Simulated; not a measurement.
# O6Tl6F2C2, r2SCAN: a self-consistent calculation at fixed positions

Program: an electronic-structure code (development build), plane waves with its own PAW datasets. The cell is strained, with displaced atoms. It was generated, and needn't be a real material.

## Input

Lengths are in Å, energies in eV and positions fractional. Keys for the starting density, mixing and convergence are left out.

```yaml
crystal:
  lattice:
    - [3.804063, 6.436533, 0.006923]
    - [-3.618318, 6.387393, 0.134261]
    - [-0.102905, 0.067614, 6.040836]
  atoms:
    - { symbol: O, position: [0.678263, 0.496534, 0.266531] }
    - { symbol: O, position: [0.332361, 0.477437, 0.746699] }
    - { symbol: O, position: [0.804694, 0.194586, 0.273644] }
    - { symbol: O, position: [0.196256, 0.817864, 0.751284] }
    - { symbol: O, position: [0.02162, 0.298396, 0.243829] }
    - { symbol: O, position: [0.984461, 0.683412, 0.769915] }
    - { symbol: Tl, position: [0.253604, 0.922515, 0.241352] }
    - { symbol: Tl, position: [0.742174, 0.096782, 0.756921] }
    - { symbol: Tl, position: [0.845306, 0.734243, 0.267475] }
    - { symbol: Tl, position: [0.142832, 0.26802, 0.720253] }
    - { symbol: F, position: [0.515864, 0.005212, 0.978845] }
    - { symbol: F, position: [0.502114, 0.993706, 0.502462] }
    - { symbol: C, position: [0.835791, 0.330133, 0.25606] }
    - { symbol: C, position: [0.182327, 0.653817, 0.772655] }
    - { symbol: Tl, position: [0.401168, 0.336248, 0.272602] }
    - { symbol: Tl, position: [0.558731, 0.706674, 0.737586] }
kpoints:
  mp_grid: { grid: [3, 3, 3], shift: [0.5, 0.0, 0.5] }
magnetization:
  spin_polarized: false
scf:
  occupations: { method: fermi_dirac, width: 0.0289 }
  lower_state_search: "off"
hamiltonian:
  pseudopotentials: { kind: paw }
  xc: r2scan
basis:
  ecutwfc: 500
```

## Result

- Free energy: -74284.1915 eV per cell, -4642.7620 eV per atom (its zero depends on the PAW datasets)
- Energy extrapolated to zero smearing: -74284.1915 eV per cell
- Valence electrons: 136
- k-points at the start of the run: 14
- Spin: not polarised

Electrons near each atom are the smooth valence density's integral over a sphere (radii in Å: O 0.95, Tl 1.40, F 0.96, C 1.06). The spheres may overlap, only waves up to 11 Å⁻¹ are summed, and the values aren't ionic charges.

| Atom | Electrons |
|---|---|
| O 1 | 6.10 |
| O 2 | 6.03 |
| O 3 | 6.25 |
| O 4 | 6.00 |
| O 5 | 5.97 |
| O 6 | 5.81 |
| Tl 7 | 11.17 |
| Tl 8 | 11.15 |
| Tl 9 | 11.14 |
| Tl 10 | 11.16 |
| F 11 | 6.68 |
| F 12 | 6.70 |
| C 13 | 7.07 |
| C 14 | 5.95 |
| Tl 15 | 11.14 |
| Tl 16 | 11.22 |

Long-wave Fourier components of the smooth valence density, as its integral over the cell times exp(-iG·r), in electrons:

| h k l | d, Å | Re | Im |
|---|---|---|---|
| 1 0 0 | 6.481 | -7.38 | -1.31 |
| 1 1 0 | 6.410 | -9.23 | -0.88 |
| 0 1 0 | 6.361 | 6.56 | -1.35 |
| 0 0 1 | 6.037 | -4.76 | 0.99 |
| 0 1 1 | 4.471 | -10.7 | 4.52 |
| 1 0 -1 | 4.460 | -9.16 | 2.37 |
| 1 1 1 | 4.445 | -10.1 | 1.21 |
| 1 0 1 | 4.377 | 11.4 | -2.65 |
| 1 1 -1 | 4.346 | 13.5 | 2.63 |
| 0 1 -1 | 4.292 | 14.2 | 0.19 |
| 2 1 0 | 3.738 | -0.91 | -1.05 |
| 1 -1 0 | 3.709 | -5.66 | 3.80 |
| 1 2 0 | 3.669 | 0.49 | -4.95 |
| 2 0 0 | 3.241 | -5.85 | 0.33 |

This state isn't known to be the ground state.
